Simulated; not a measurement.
# SnF2NH4, ωPBEh: a self-consistent calculation at fixed positions

Program: an electronic-structure code (development build), plane waves with its own PAW datasets. The cell is a crystal's, with a point defect. It was generated, and needn't be a real material.

## Input

Lengths are in Å, energies in eV and positions fractional. Keys for the starting density, mixing and convergence are left out.

```yaml
crystal:
  lattice:
    - [0.020685, 3.258664, 0.011984]
    - [5.332425, -1.59529, -0.024495]
    - [1.380989, -0.009207, -4.903781]
  atoms:
    - { symbol: Sn, position: [0.991938, 0.002876, 0.005128] }
    - { symbol: F, position: [0.878684, 0.770362, 0.748918] }
    - { symbol: F, position: [0.134065, 0.230593, 0.238661] }
    - { symbol: "N", position: [0.609842, 0.205115, 0.781648] }
    - { symbol: H, position: [0.614296, 0.225394, 0.549306] }
    - { symbol: H, position: [0.380111, 0.776496, 0.437667] }
    - { symbol: H, position: [0.711979, 0.417069, 0.784148] }
    - { symbol: H, position: [0.295147, 0.601274, 0.215718] }
kpoints:
  mp_grid: { grid: [4, 2, 3], shift: [0, 0, 0] }
magnetization:
  spin_polarized: false
scf:
  occupations: { method: cold, width: 0.0474 }
hamiltonian:
  pseudopotentials: { kind: paw }
  xc: wpbeh
basis:
  ecutwfc: 420
```

## Result

The hybrid ran on the mesh above. Its free energy and density were then corrected to a 6×4×4 mesh, by adding the change that a PBE run showed between the two meshes.

- Free energy: -8086.1592 eV per cell, -1010.7699 eV per atom (its zero depends on the PAW datasets)
- Valence electrons: 37
- k-points at the start of the run: 14
- Spin: not polarised

Electrons near each atom are the smooth valence density's integral over a sphere (radii in Å: Sn 1.40, F 0.96, N 1.02, H 0.66). The spheres may overlap, only waves up to 11 Å⁻¹ are summed, and the values aren't ionic charges.

| Atom | Electrons |
|---|---|
| Sn 1 | 12.58 |
| F 2 | 6.72 |
| F 3 | 6.75 |
| N 4 | 5.17 |
| H 5 | 0.71 |
| H 6 | 0.42 |
| H 7 | 0.75 |
| H 8 | 0.42 |

Long-wave Fourier components of the smooth valence density, as its integral over the cell times exp(-iG·r), in electrons:

| h k l | d, Å | Re | Im |
|---|---|---|---|
| 0 1 0 | 5.137 | 12.9 | -4.23 |
| 0 0 1 | 4.899 | 11.0 | 3.85 |
| 0 1 1 | 4.161 | 2.72 | -0.62 |
| 0 1 -1 | 3.141 | 14.9 | -1.99 |
| 1 0 0 | 3.119 | 12.3 | 2.33 |
| 1 -1 0 | 3.093 | 13.1 | -1.76 |
| 1 -1 -1 | 2.728 | -1.32 | 3.34 |
| 1 0 1 | 2.727 | -2.84 | -1.79 |
| 0 2 1 | 2.585 | 5.52 | -3.17 |
| 0 2 0 | 2.569 | -5.86 | -1.85 |
| 1 0 -1 | 2.545 | 17.3 | 2.63 |
| 1 -1 1 | 2.516 | 15.8 | -2.42 |
| 0 1 2 | 2.493 | 5.67 | 2.02 |
| 0 0 2 | 2.449 | -5.75 | 0.01 |

This state isn't known to be the ground state.
